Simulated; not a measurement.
# Mn3Rh3As3, a composed functional: a self-consistent calculation at fixed positions

Program: an electronic-structure code (development build), plane waves with its own PAW datasets. The cell is a known structure type with other elements put in, then strained and with its atoms displaced. It was generated, and needn't be a real material.

## Input

Lengths are in Å, energies in eV and positions fractional. Keys for the starting density, mixing and convergence are left out.

```yaml
crystal:
  lattice:
    - [6.529462, 0.125276, -0.165724]
    - [-3.156239, 5.772796, 0.293603]
    - [-0.091923, 0.134977, 3.42286]
  atoms:
    - { symbol: Mn, position: [0.598938, 0.993274, 0.535214] }
    - { symbol: Mn, position: [0.416652, 0.416801, 0.590585] }
    - { symbol: Mn, position: [0.04088, 0.592835, 0.540703] }
    - { symbol: Rh, position: [0.230669, 0.000102, 0.972446] }
    - { symbol: Rh, position: [0.751818, 0.748271, 0.002517] }
    - { symbol: Rh, position: [0.042152, 0.280256, 0.918586] }
    - { symbol: As, position: [0.974459, 0.965409, 0.558185] }
    - { symbol: As, position: [0.341892, 0.707554, 0.989516] }
    - { symbol: As, position: [0.65832, 0.343406, 0.021548] }
kpoints:
  mp_grid: { grid: [3, 3, 5], shift: [0.5, 0.5, 0.0] }
magnetization:
  spin_polarized: false
scf:
  occupations: { method: fermi_dirac, width: 0.0281 }
  lower_state_search: "off"
hamiltonian:
  pseudopotentials: { kind: paw }
  xc: { exchange: r2scan, correlation: pbesol }
basis:
  ecutwfc: 500
```

## Result

- Free energy: -45598.3313 eV per cell, -5066.4813 eV per atom (its zero depends on the PAW datasets)
- Energy extrapolated to zero smearing: -45598.3148 eV per cell
- Valence electrons: 141
- k-points at the start of the run: 23
- Spin: not polarised

Electrons near each atom are the smooth valence density's integral over a sphere (radii in Å: Mn 1.40, Rh 1.40, As 1.40). The spheres may overlap, only waves up to 11 Å⁻¹ are summed, and the values aren't ionic charges.

| Atom | Electrons |
|---|---|
| Mn 1 | 14.46 |
| Mn 2 | 14.55 |
| Mn 3 | 14.63 |
| Rh 4 | 16.87 |
| Rh 5 | 16.84 |
| Rh 6 | 16.54 |
| As 7 | 15.51 |
| As 8 | 14.67 |
| As 9 | 14.38 |

Long-wave Fourier components of the smooth valence density, as the integral over the cell of the density times exp(-iG·r), in electrons:

| h k l | d, Å | Re | Im |
|---|---|---|---|
| 0 1 0 | 5.819 | 4.60 | 6.12 |
| 1 0 0 | 5.789 | 5.39 | -3.99 |
| 1 -1 0 | 5.591 | 7.02 | 0.69 |
| 0 0 1 | 3.412 | 14.1 | 22.4 |
| 1 1 0 | 3.395 | 4.41 | 2.42 |
| 1 -2 0 | 3.275 | 8.71 | 0.74 |
| 2 -1 0 | 3.259 | 7.17 | 7.29 |
| 0 1 1 | 3.047 | 1.30 | -0.52 |
| 1 -1 -1 | 3.027 | 7.18 | -11.2 |
| 1 0 -1 | 2.952 | -10.2 | -7.68 |
| 1 0 1 | 2.927 | 3.01 | 2.23 |
| 0 2 0 | 2.909 | 6.15 | 12.3 |
| 2 0 0 | 2.894 | 6.97 | -10.4 |
| 0 1 -1 | 2.849 | -6.62 | -0.78 |

This state isn't known to be the ground state. Spin polarisation was switched off, and a magnetic state may lie much lower.
